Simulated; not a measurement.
# EuGeS4Li2Rh, PBE: a self-consistent calculation at fixed positions

Program: an electronic-structure code (development build), plane waves with its own PAW datasets. The cell is a crystal's, with a point defect. It was generated, and needn't be a real material.

## Input

Lengths are in Å, energies in eV and positions fractional. Keys for the starting density, mixing and convergence are left out.

```yaml
crystal:
  lattice:
    - [-3.386596, 3.339644, 4.005561]
    - [3.469591, -3.52067, 4.230087]
    - [3.358448, 3.492522, -4.159507]
  atoms:
    - { symbol: Eu, position: [0.006026, 0.994586, 0.009526] }
    - { symbol: Ge, position: [0.49605, 0.48824, 0.977281] }
    - { symbol: S, position: [0.465404, 0.464496, 0.620191] }
    - { symbol: S, position: [0.533216, 0.147738, 0.990147] }
    - { symbol: S, position: [0.873301, 0.86343, 0.401965] }
    - { symbol: S, position: [0.148011, 0.534042, 0.006046] }
    - { symbol: Li, position: [0.737074, 0.244749, 0.486591] }
    - { symbol: Li, position: [0.237492, 0.756603, 0.483638] }
    - { symbol: Rh, position: [0.682521, 0.282561, 0.829812] }
kpoints:
  mp_grid: { grid: [4, 4, 4], shift: [0.0, 0.5, 0.0] }
magnetization:
  spin_polarized: false
scf:
  occupations: { method: fermi_dirac }
  lower_state_search: "off"
hamiltonian:
  pseudopotentials: { kind: paw }
  xc: pbe
basis:
  ecutwfc: 420
```

## Result

- Free energy: -23480.2694 eV per cell, -2608.9188 eV per atom (its zero depends on the PAW datasets)
- Energy extrapolated to zero smearing: -23479.7826 eV per cell
- Valence electrons: 78
- k-points at the start of the run: 32
- Spin: not polarised

Electrons near each atom are the smooth valence density's integral over a sphere (radii in Å: Eu 1.40, Ge 1.40, S 1.32, Li 1.40, Rh 1.40). The spheres may overlap, only waves up to 11 Å⁻¹ are summed, and the values aren't ionic charges.

| Atom | Electrons |
|---|---|
| Eu 1 | 14.58 |
| Ge 2 | 13.81 |
| S 3 | 5.54 |
| S 4 | 5.86 |
| S 5 | 5.26 |
| S 6 | 5.34 |
| Li 7 | 2.88 |
| Li 8 | 2.69 |
| Rh 9 | 17.13 |

Long-wave Fourier components of the smooth valence density, as its integral over the cell times exp(-iG·r), in electrons:

| h k l | d, Å | Re | Im |
|---|---|---|---|
| 0 1 -1 | 5.372 | -16.8 | -2.54 |
| 0 1 0 | 5.307 | -4.43 | -14.9 |
| 1 0 -1 | 5.203 | 6.74 | 13.9 |
| 1 0 0 | 5.143 | -7.54 | 11.9 |
| 1 -1 0 | 4.846 | 10.9 | -10.5 |
| 0 0 1 | 4.809 | 28.7 | 13.3 |
| 1 1 -1 | 4.114 | 20.8 | -9.57 |
| 1 -1 1 | 3.413 | 16.4 | -11.0 |
| 1 -1 -1 | 3.413 | 3.99 | 2.82 |
| 0 2 -1 | 3.210 | 22.1 | 2.96 |
| 1 1 -2 | 3.153 | 18.9 | -2.59 |
| 1 1 0 | 3.100 | 34.2 | 12.7 |
| 2 0 -1 | 3.068 | 11.6 | -7.23 |
| 1 -2 1 | 2.917 | 11.7 | -3.29 |

This state isn't known to be the ground state.
